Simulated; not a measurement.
# FeTe2Ti2, r2SCAN: a self-consistent calculation at fixed positions

Program: an electronic-structure code (development build), plane waves with its own PAW datasets. The system is an isolated atom, molecule or cluster in a periodic box.

## Input

Lengths are in Å, energies in eV and positions fractional. Keys for the starting density, mixing and convergence are left out.

```yaml
crystal:
  lattice:
    - [12.840496, 0.0, 0.0]
    - [0.0, 12.840496, 0.0]
    - [0.0, 0.0, 12.840496]
  atoms:
    - { symbol: Fe, position: [0.5, 0.5, 0.5] }
    - { symbol: Te, position: [0.620955915, 0.364496841, 0.431657958] }
    - { symbol: Ti, position: [0.430684931, 0.359709604, 0.351480732] }
    - { symbol: Te, position: [0.313415713, 0.5, 0.451043779] }
    - { symbol: Ti, position: [0.430684931, 0.630174991, 0.351480732] }
kpoints:
  mp_grid: { grid: [1, 1, 1], shift: [0.0, 0.0, 0.0] }
magnetization:
  spin_polarized: false
scf:
  occupations: { method: fermi_dirac }
  lower_state_search: "off"
hamiltonian:
  pseudopotentials: { kind: paw }
  xc: r2scan
basis:
  ecutwfc: 500
```

## Result

- Free energy: -23475.4414 eV per cell, -4695.0883 eV per atom (its zero depends on the PAW datasets)
- Energy extrapolated to zero smearing: -23475.2894 eV per cell
- Valence electrons: 72
- k-points at the start of the run: 1
- Spin: not polarised

Electrons near each atom are the smooth valence density's integral over a sphere (radii in Å: Fe 1.40, Te 1.40, Ti 1.40). The spheres may overlap, only waves up to 11 Å⁻¹ are summed, and the values aren't ionic charges.

| Atom | Electrons |
|---|---|
| Fe 1 | 15.48 |
| Te 2 | 14.15 |
| Ti 3 | 10.63 |
| Te 4 | 14.26 |
| Ti 5 | 10.58 |

Long-wave Fourier components of the smooth valence density, as its integral over the cell times exp(-iG·r), in electrons:

| h k l | d, Å | Re | Im |
|---|---|---|---|
| 0 0 1 | 12.841 | -58.5 | -29.5 |
| 0 1 0 | 12.841 | -56.8 | -12.2 |
| 1 0 0 | 12.841 | -53.7 | -13.1 |
| 0 1 1 | 9.080 | 42.4 | 31.2 |
| 0 1 -1 | 9.080 | 52.6 | -10.0 |
| 1 0 1 | 9.080 | 35.7 | 31.6 |
| 1 0 -1 | 9.080 | 50.0 | -13.0 |
| 1 1 0 | 9.080 | 49.5 | 21.9 |
| 1 -1 0 | 9.080 | 33.9 | 4.55 |
| 1 1 1 | 7.413 | -31.5 | -36.0 |
| 1 1 -1 | 7.413 | -50.9 | 0.30 |
| 1 -1 1 | 7.413 | -25.2 | -14.8 |
| 1 -1 -1 | 7.413 | -30.1 | 9.13 |
| 0 0 2 | 6.420 | 29.8 | 38.8 |

This state isn't known to be the ground state.
